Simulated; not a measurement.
# NiAgO2, r2SCAN +U: a self-consistent calculation at fixed positions

Program: an electronic-structure code (development build), plane waves with its own PAW datasets. The cell is strained, with displaced atoms. It was generated, and needn't be a real material.

## Input

Lengths are in Å, energies in eV and positions fractional. Keys for the starting density, mixing and convergence are left out.

```yaml
crystal:
  lattice:
    - [2.983662, -0.001736, -0.005536]
    - [-1.493334, 2.575647, 0.006751]
    - [-0.010531, -1.706934, 6.189185]
  atoms:
    - { symbol: Ni, position: [0.512448, 0.943492, 0.515479] }
    - { symbol: Ag, position: [0.964341, 0.956637, 0.983046] }
    - { symbol: O, position: [0.109846, 0.228227, 0.347681] }
    - { symbol: O, position: [0.875846, 0.783599, 0.639196] }
kpoints:
  mp_grid: { grid: [7, 7, 3], shift: [0.0, 0.5, 0.5] }
magnetization:
  spin_polarized: true
scf:
  occupations: { method: fermi_dirac, width: 0.0865 }
hamiltonian:
  pseudopotentials: { kind: paw }
  xc: r2scan
  hubbard:
    projectors: all-electron-ortho-atomic
    sites: [{ species: Ni, l: d, u_eff: 4.13 }]
basis:
  ecutwfc: 500
```

## Result

- Free energy: -14581.7504 eV per cell, -3645.4376 eV per atom (its zero depends on the PAW datasets)
- Energy extrapolated to zero smearing: -14581.7345 eV per cell
- Valence electrons: 49
- k-points at the start of the run: 74
- Spin: collinear
- Total spin moment of the cell: about 1.0 μB

Electrons near each atom are the smooth valence density's integral over a sphere (radii in Å: Ni 1.38, Ag 1.40, O 0.95). The spheres may overlap, only waves up to 11 Å⁻¹ are summed, and the values aren't ionic charges. The spin moments are the program's own, from other spheres that don't overlap.

| Atom | Electrons | Spin moment, μB |
|---|---|---|
| Ni 1 | 18.83 | 1.17 |
| Ag 2 | 18.02 | -0.04 |
| O 3 | 5.63 | -0.20 |
| O 4 | 5.84 | -0.08 |

Eigenvalues of the Hubbard occupation matrices (spin up; spin down):

- Ni 1 3d: 0.80 0.94 0.99 0.99 0.99; 0.20 0.25 0.99 0.99 1.00

Long-wave Fourier components of the smooth valence density, as its integral over the cell times exp(-iG·r), in electrons:

| h k l | d, Å | Re | Im |
|---|---|---|---|
| 0 0 1 | 6.192 | -6.41 | 3.10 |
| 0 0 2 | 3.096 | 23.6 | -0.08 |
| 1 -1 0 | 2.560 | 6.06 | 5.14 |
| 1 0 0 | 2.555 | 4.31 | 3.71 |
| 0 1 -1 | 2.549 | 5.10 | -4.01 |
| 1 0 -1 | 2.487 | 23.5 | 1.46 |
| 1 -1 1 | 2.485 | 21.3 | -5.44 |
| 0 1 0 | 2.483 | 23.1 | 7.07 |
| 1 -1 -1 | 2.262 | 13.7 | -5.61 |
| 1 0 1 | 2.254 | 13.6 | 0.58 |
| 0 1 -2 | 2.249 | 12.5 | 7.37 |
| 1 0 -2 | 2.121 | -7.19 | -0.96 |
| 0 1 1 | 2.119 | -7.87 | 0.55 |
| 1 -1 2 | 2.116 | -5.00 | 7.03 |

This state isn't known to be the ground state.
